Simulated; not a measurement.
# Cl12Ti4, a composed functional: a self-consistent calculation at fixed positions

Program: an electronic-structure code (development build), plane waves with its own PAW datasets. The cell is a slab in vacuum. It was generated, and needn't be a real material.

## Input

Lengths are in Å, energies in eV and positions fractional. Keys for the starting density, mixing and convergence are left out.

```yaml
crystal:
  lattice:
    - [11.349721, 0.0, 0.0]
    - [-0.00121, -5.939051, 0.0]
    - [0.0, 0.0, 20.94032619]
  atoms:
    - { symbol: Cl, position: [0.645119, 0.779119, 0.56959255] }
    - { symbol: Cl, position: [0.87777, 0.386557, 0.41646702] }
    - { symbol: Cl, position: [0.358852, 0.83227, 0.49856995] }
    - { symbol: Cl, position: [0.158525, 0.750836, 0.42870927] }
    - { symbol: Cl, position: [0.875811, 0.369751, 0.58228507] }
    - { symbol: Cl, position: [0.625046, 0.211145, 0.48294567] }
    - { symbol: Cl, position: [0.145744, 0.212816, 0.48546596] }
    - { symbol: Cl, position: [0.362964, 0.389266, 0.59408464] }
    - { symbol: Cl, position: [0.621666, 0.731796, 0.40591536] }
    - { symbol: Cl, position: [0.879979, 0.917395, 0.49185902] }
    - { symbol: Cl, position: [0.35778, 0.371188, 0.4117772] }
    - { symbol: Cl, position: [0.135129, 0.747927, 0.58836361] }
    - { symbol: Ti, position: [0.736198, 0.115965, 0.40770629] }
    - { symbol: Ti, position: [0.282713, 0.015047, 0.41667866] }
    - { symbol: Ti, position: [0.758458, 0.025467, 0.59093618] }
    - { symbol: Ti, position: [0.259668, 0.532558, 0.49059171] }
kpoints:
  mp_grid: { grid: [2, 3, 1], shift: [0.0, 0.5, 0.0] }
magnetization:
  spin_polarized: false
scf:
  occupations: { method: fermi_dirac, width: 0.0138 }
  lower_state_search: "off"
hamiltonian:
  pseudopotentials: { kind: paw }
  xc: { exchange: rpw86, correlation: lyp }
efield:
  axis: 3
  dipole_correction: true
basis:
  ecutwfc: 420
```

## Result

- Free energy: -23256.5427 eV per cell, -1453.5339 eV per atom (its zero depends on the PAW datasets)
- Energy extrapolated to zero smearing: -23256.5172 eV per cell
- Valence electrons: 132
- k-points at the start of the run: 4
- Spin: not polarised

Electrons near each atom are the smooth valence density's integral over a sphere (radii in Å: Cl 1.28, Ti 1.40). The spheres may overlap, only waves up to 11 Å⁻¹ are summed, and the values aren't ionic charges.

| Atom | Electrons |
|---|---|
| Cl 1 | 6.34 |
| Cl 2 | 6.17 |
| Cl 3 | 6.43 |
| Cl 4 | 6.48 |
| Cl 5 | 6.13 |
| Cl 6 | 6.29 |
| Cl 7 | 6.26 |
| Cl 8 | 6.09 |
| Cl 9 | 6.13 |
| Cl 10 | 6.14 |
| Cl 11 | 6.38 |
| Cl 12 | 6.07 |
| Ti 13 | 10.91 |
| Ti 14 | 11.30 |
| Ti 15 | 10.95 |
| Ti 16 | 11.46 |

Long-wave Fourier components of the smooth valence density, as its integral over the cell times exp(-iG·r), in electrons:

| h k l | d, Å | Re | Im |
|---|---|---|---|
| 0 0 1 | 20.940 | -117 | -8.39 |
| 1 0 0 | 11.350 | -3.10 | -2.82 |
| 0 0 2 | 10.470 | 78.4 | 14.5 |
| 1 0 1 | 9.978 | -2.40 | 7.77 |
| 1 0 -1 | 9.978 | 7.25 | 0.92 |
| 1 0 2 | 7.696 | 8.32 | -13.5 |
| 1 0 -2 | 7.696 | -9.88 | -2.98 |
| 0 0 3 | 6.980 | -30.7 | -17.0 |
| 1 0 3 | 5.946 | -13.1 | 17.5 |
| 1 0 -3 | 5.946 | 11.2 | 8.02 |
| 0 1 0 | 5.939 | 11.2 | -3.24 |
| 0 1 1 | 5.714 | -13.3 | -0.69 |
| 0 1 -1 | 5.714 | -6.07 | 5.52 |
| 2 0 0 | 5.675 | -46.9 | 5.17 |

This state isn't known to be the ground state.
